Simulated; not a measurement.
# Sm2Ni4Sn4, PBE: a self-consistent calculation at fixed positions

Program: an electronic-structure code (development build), plane waves with its own PAW datasets. The cell is strained, with displaced atoms. It was generated, and needn't be a real material.

## Input

Lengths are in Å, energies in eV and positions fractional. Keys for the starting density, mixing and convergence are left out.

```yaml
crystal:
  lattice:
    - [-2.391104, 6.562193, 5.07939]
    - [4.478257, -0.092878, -0.011017]
    - [2.205348, 2.129456, -5.084582]
  atoms:
    - { symbol: Sm, position: [0.003661, 0.027864, 0.977108] }
    - { symbol: Sm, position: [0.494726, 0.02822, 0.501447] }
    - { symbol: Ni, position: [0.365523, 0.258147, 0.873552] }
    - { symbol: Ni, position: [0.868103, 0.239032, 0.373303] }
    - { symbol: Ni, position: [0.124283, 0.741085, 0.622521] }
    - { symbol: Ni, position: [0.617324, 0.742648, 0.126996] }
    - { symbol: Sn, position: [0.181879, 0.369691, 0.438627] }
    - { symbol: Sn, position: [0.677516, 0.379947, 0.921871] }
    - { symbol: Sn, position: [0.317618, 0.574927, 0.08307] }
    - { symbol: Sn, position: [0.817007, 0.61623, 0.547868] }
kpoints:
  mp_grid: { grid: [3, 5, 4], shift: [0.5, 0.5, 0.5] }
magnetization:
  spin_polarized: false
scf:
  occupations: { method: fermi_dirac }
  lower_state_search: "off"
hamiltonian:
  pseudopotentials: { kind: paw }
  xc: pbe
basis:
  ecutwfc: 420
```

## Result

- Free energy: -63939.0100 eV per cell, -6393.9010 eV per atom (its zero depends on the PAW datasets)
- Energy extrapolated to zero smearing: -63938.1138 eV per cell
- Valence electrons: 160
- k-points at the start of the run: 30
- Spin: not polarised

Electrons near each atom are the smooth valence density's integral over a sphere (radii in Å: Sm 1.40, Ni 1.38, Sn 1.40). The spheres may overlap, only waves up to 11 Å⁻¹ are summed, and the values aren't ionic charges.

| Atom | Electrons |
|---|---|
| Sm 1 | 13.66 |
| Sm 2 | 13.66 |
| Ni 3 | 17.72 |
| Ni 4 | 17.69 |
| Ni 5 | 17.68 |
| Ni 6 | 17.70 |
| Sn 7 | 12.63 |
| Sn 8 | 12.54 |
| Sn 9 | 12.65 |
| Sn 10 | 12.62 |

Long-wave Fourier components of the smooth valence density, as its integral over the cell times exp(-iG·r), in electrons:

| h k l | d, Å | Re | Im |
|---|---|---|---|
| 1 0 0 | 7.982 | -0.68 | -1.67 |
| 0 0 1 | 5.343 | -1.97 | 0.37 |
| 1 0 -1 | 5.078 | -40.4 | -3.60 |
| 1 -1 -1 | 4.103 | -1.99 | 5.10 |
| 0 1 0 | 4.088 | -10.6 | -6.91 |
| 1 0 1 | 3.995 | -7.51 | 0.98 |
| 2 0 0 | 3.991 | -5.83 | -0.37 |
| 1 -1 0 | 3.967 | 4.42 | 1.64 |
| 0 1 1 | 3.845 | -0.61 | -0.40 |
| 2 0 -1 | 3.678 | -0.46 | -2.55 |
| 2 -1 -1 | 3.480 | 0.27 | -5.94 |
| 1 1 0 | 3.380 | -0.04 | 1.95 |
| 2 -1 0 | 3.184 | -4.48 | -1.77 |
| 1 1 1 | 3.053 | -4.64 | -2.11 |

This state isn't known to be the ground state.
